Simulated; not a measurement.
# O10Si4Na2, a composed functional: a self-consistent calculation at fixed positions

Program: an electronic-structure code (development build), plane waves with its own PAW datasets. The cell is a slab in vacuum. It was generated, and needn't be a real material.

## Input

Lengths are in Å, energies in eV and positions fractional. Keys for the starting density, mixing and convergence are left out.

```yaml
crystal:
  lattice:
    - [5.281276, 0.0, 0.0]
    - [0.485784, 9.82964, 0.0]
    - [0.0, 0.0, 13.782151]
  atoms:
    - { symbol: O, position: [0.765864, 0.471185, 0.150442] }
    - { symbol: O, position: [0.834023, 0.125825, 0.228701] }
    - { symbol: O, position: [0.505122, 0.89943, 0.200049] }
    - { symbol: O, position: [0.332493, 0.94788, 0.005221] }
    - { symbol: O, position: [0.057382, 0.711579, 0.154085] }
    - { symbol: O, position: [0.477841, 0.271862, 0.107193] }
    - { symbol: Si, position: [0.834713, 0.323523, 0.192519] }
    - { symbol: Si, position: [0.900054, 0.592174, 0.065489] }
    - { symbol: Na, position: [0.448357, 0.598221, 0.191546] }
    - { symbol: Na, position: [0.099639, 0.043911, 0.170044] }
    - { symbol: Si, position: [0.603033, 0.880908, 0.084806] }
    - { symbol: Si, position: [0.248613, 0.350004, 0.035122] }
    - { symbol: O, position: [0.853806, 0.967941, 0.045174] }
    - { symbol: O, position: [0.660736, 0.731747, 0.053995] }
    - { symbol: O, position: [0.99878, 0.250973, 0.078831] }
    - { symbol: O, position: [0.2208, 0.511309, 0.078701] }
kpoints:
  mp_grid: { grid: [4, 2, 1], shift: [0.0, 0.5, 0.0] }
magnetization:
  spin_polarized: false
scf:
  occupations: { method: gaussian, width: 0.0144 }
  lower_state_search: "off"
hamiltonian:
  pseudopotentials: { kind: paw }
  xc: { exchange: { pbe: 0.32, slater: 0.68 }, correlation: pbe }
basis:
  ecutwfc: 420
```

## Result

- Free energy: -10886.1545 eV per cell, -680.3847 eV per atom (its zero depends on the PAW datasets)
- Energy extrapolated to zero smearing: -10886.1526 eV per cell
- Valence electrons: 94
- k-points at the start of the run: 4
- Spin: not polarised

Electrons near each atom are the smooth valence density's integral over a sphere (radii in Å: O 0.95, Si 1.40, Na 1.40). The spheres may overlap, only waves up to 11 Å⁻¹ are summed, and the values aren't ionic charges.

| Atom | Electrons |
|---|---|
| O 1 | 5.83 |
| O 2 | 5.39 |
| O 3 | 5.53 |
| O 4 | 5.31 |
| O 5 | 5.41 |
| O 6 | 5.55 |
| Si 7 | 4.38 |
| Si 8 | 4.27 |
| Na 9 | 8.48 |
| Na 10 | 8.95 |
| Si 11 | 6.33 |
| Si 12 | 4.86 |
| O 13 | 5.47 |
| O 14 | 5.83 |
| O 15 | 5.61 |
| O 16 | 5.71 |

Long-wave Fourier components of the smooth valence density, as its integral over the cell times exp(-iG·r), in electrons:

| h k l | d, Å | Re | Im |
|---|---|---|---|
| 0 0 1 | 13.782 | 60.7 | -58.0 |
| 0 1 0 | 9.830 | 3.65 | 2.66 |
| 0 1 1 | 8.003 | 1.58 | 2.57 |
| 0 1 -1 | 8.003 | 1.07 | 3.16 |
| 0 0 2 | 6.891 | 1.88 | -58.5 |
| 0 1 2 | 5.643 | 1.32 | 6.53 |
| 0 1 -2 | 5.643 | -0.26 | -3.05 |
| 1 0 0 | 5.275 | 1.86 | 2.04 |
| 1 0 1 | 4.926 | 5.37 | -2.27 |
| 1 0 -1 | 4.926 | -1.51 | 0.33 |
| 0 2 0 | 4.915 | 8.47 | -3.35 |
| 1 1 0 | 4.747 | 5.80 | -9.13 |
| 0 2 1 | 4.629 | -3.74 | -1.95 |
| 0 2 -1 | 4.629 | 12.6 | 8.33 |

This state isn't known to be the ground state.
